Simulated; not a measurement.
# Mn2Cl4, a composed functional: a self-consistent calculation at fixed positions

Program: an electronic-structure code (development build), plane waves with its own PAW datasets. The cell is a known structure type with other elements put in, at an estimated volume. It was generated, and needn't be a real material.

## Input

Lengths are in Å, energies in eV and positions fractional. Keys for the starting density, mixing and convergence are left out.

```yaml
crystal:
  lattice:
    - [6.001134, 0.0, 0.0]
    - [0.0, 6.001134, 0.0]
    - [0.0, 0.0, 4.075831]
  atoms:
    - { symbol: Mn, position: [0.0, 0.0, 0.0] }
    - { symbol: Mn, position: [0.5, 0.5, 0.5] }
    - { symbol: Cl, position: [0.305, 0.305, 0.0] }
    - { symbol: Cl, position: [0.195, 0.805, 0.5] }
    - { symbol: Cl, position: [0.695, 0.695, 0.0] }
    - { symbol: Cl, position: [0.805, 0.195, 0.5] }
kpoints:
  mp_grid: { grid: [3, 3, 5], shift: [0.5, 0.5, 0.5] }
magnetization:
  spin_polarized: false
scf:
  occupations: { method: fermi_dirac, width: 0.0217 }
  lower_state_search: "off"
hamiltonian:
  pseudopotentials: { kind: paw }
  xc: { exchange: { pbe: 0.35, rpw86: 0.65 }, correlation: pbesol }
basis:
  ecutwfc: 420
```

## Result

- Free energy: -12208.6888 eV per cell, -2034.7815 eV per atom (its zero depends on the PAW datasets)
- Energy extrapolated to zero smearing: -12208.6732 eV per cell
- Valence electrons: 58
- k-points at the start of the run: 9
- Spin: not polarised

Electrons near each atom are the smooth valence density's integral over a sphere (radii in Å: Mn 1.40, Cl 1.28). The spheres may overlap, only waves up to 11 Å⁻¹ are summed, and the values aren't ionic charges.

| Atom | Electrons |
|---|---|
| Mn 1 | 13.85 |
| Mn 2 | 13.85 |
| Cl 3 | 6.14 |
| Cl 4 | 6.14 |
| Cl 5 | 6.14 |
| Cl 6 | 6.14 |

Long-wave Fourier components of the smooth valence density, as its integral over the cell times exp(-iG·r), in electrons:

| h k l | d, Å | Re | Im |
|---|---|---|---|
| 1 1 0 | 4.243 | 26.3 | 0.00 |
| 1 -1 0 | 4.243 | 26.3 | 0.00 |
| 0 1 1 | 3.372 | 16.5 | 0.00 |
| 0 1 -1 | 3.372 | 16.5 | 0.00 |
| 1 0 1 | 3.372 | 16.5 | 0.00 |
| 1 0 -1 | 3.372 | 16.5 | 0.00 |
| 0 2 0 | 3.001 | 10.1 | 0.00 |
| 2 0 0 | 3.001 | 10.1 | 0.00 |
| 1 1 1 | 2.939 | -11.9 | 0.00 |
| 1 1 -1 | 2.939 | -11.9 | 0.00 |
| 1 -1 1 | 2.939 | 11.9 | 0.00 |
| 1 -1 -1 | 2.939 | 11.9 | 0.00 |
| 1 2 0 | 2.684 | 7.01 | 0.00 |
| 1 -2 0 | 2.684 | -7.01 | 0.00 |

This state isn't known to be the ground state.
